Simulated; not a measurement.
# Nd2Ta2P2, a composed functional: a self-consistent calculation at fixed positions

Program: an electronic-structure code (development build), plane waves with its own PAW datasets. The cell is a known structure type with other elements put in, at an estimated volume. It was generated, and needn't be a real material.

## Input

Lengths are in Å, energies in eV and positions fractional. Keys for the starting density, mixing and convergence are left out.

```yaml
crystal:
  lattice:
    - [2.123982, 3.678842, 0.0]
    - [-2.123982, 3.678842, 0.0]
    - [0.0, 0.0, 7.729355]
  atoms:
    - { symbol: Nd, position: [0.0, 0.0, 0.5] }
    - { symbol: Nd, position: [0.0, 0.0, 0.0] }
    - { symbol: Ta, position: [0.6667, 0.6666, 0.75] }
    - { symbol: Ta, position: [0.3334, 0.3333, 0.25] }
    - { symbol: P, position: [0.3333, 0.3334, 0.75] }
    - { symbol: P, position: [0.6666, 0.6667, 0.25] }
kpoints:
  mp_grid: { grid: [5, 5, 3], shift: [0.0, 0.0, 0.0] }
magnetization:
  spin_polarized: false
scf:
  occupations: { method: gaussian, width: 0.0453 }
  lower_state_search: "off"
hamiltonian:
  pseudopotentials: { kind: paw }
  xc:
    exchange: { pbe: { weight: 1.0, kappa: 1.239, mu: 0.1359 } }
    correlation: { pbe: { weight: 1.0, beta: 0.0465 } }
basis:
  ecutwfc: 420
```

## Result

- Free energy: -35648.1026 eV per cell, -5941.3504 eV per atom (its zero depends on the PAW datasets)
- Energy extrapolated to zero smearing: -35648.0845 eV per cell
- Valence electrons: 64
- k-points at the start of the run: 18
- Spin: not polarised

Electrons near each atom are the smooth valence density's integral over a sphere (radii in Å: Nd 1.40, Ta 1.40, P 1.39). The spheres may overlap, only waves up to 11 Å⁻¹ are summed, and the values aren't ionic charges.

| Atom | Electrons |
|---|---|
| Nd 1 | 11.71 |
| Nd 2 | 11.71 |
| Ta 3 | 11.46 |
| Ta 4 | 11.46 |
| P 5 | 4.90 |
| P 6 | 4.90 |

Long-wave Fourier components of the smooth valence density, as its integral over the cell times exp(-iG·r), in electrons:

| h k l | d, Å | Re | Im |
|---|---|---|---|
| 0 0 2 | 3.865 | -5.17 | 0.00 |
| 0 1 0 | 3.679 | 5.73 | 0.00 |
| 1 0 0 | 3.679 | 5.73 | 0.00 |
| 1 1 0 | 3.679 | 5.74 | 0.00 |
| 0 1 1 | 3.322 | -8.98 | -0.01 |
| 0 1 -1 | 3.322 | 8.98 | 0.01 |
| 1 0 1 | 3.322 | -8.98 | 0.01 |
| 1 0 -1 | 3.322 | 8.98 | -0.01 |
| 1 1 1 | 3.322 | 8.98 | 0.00 |
| 1 1 -1 | 3.322 | -8.98 | 0.00 |
| 0 1 2 | 2.665 | 18.0 | 0.00 |
| 0 1 -2 | 2.665 | 18.0 | 0.00 |
| 1 0 2 | 2.665 | 18.0 | 0.00 |
| 1 0 -2 | 2.665 | 18.0 | 0.00 |

This state isn't known to be the ground state.
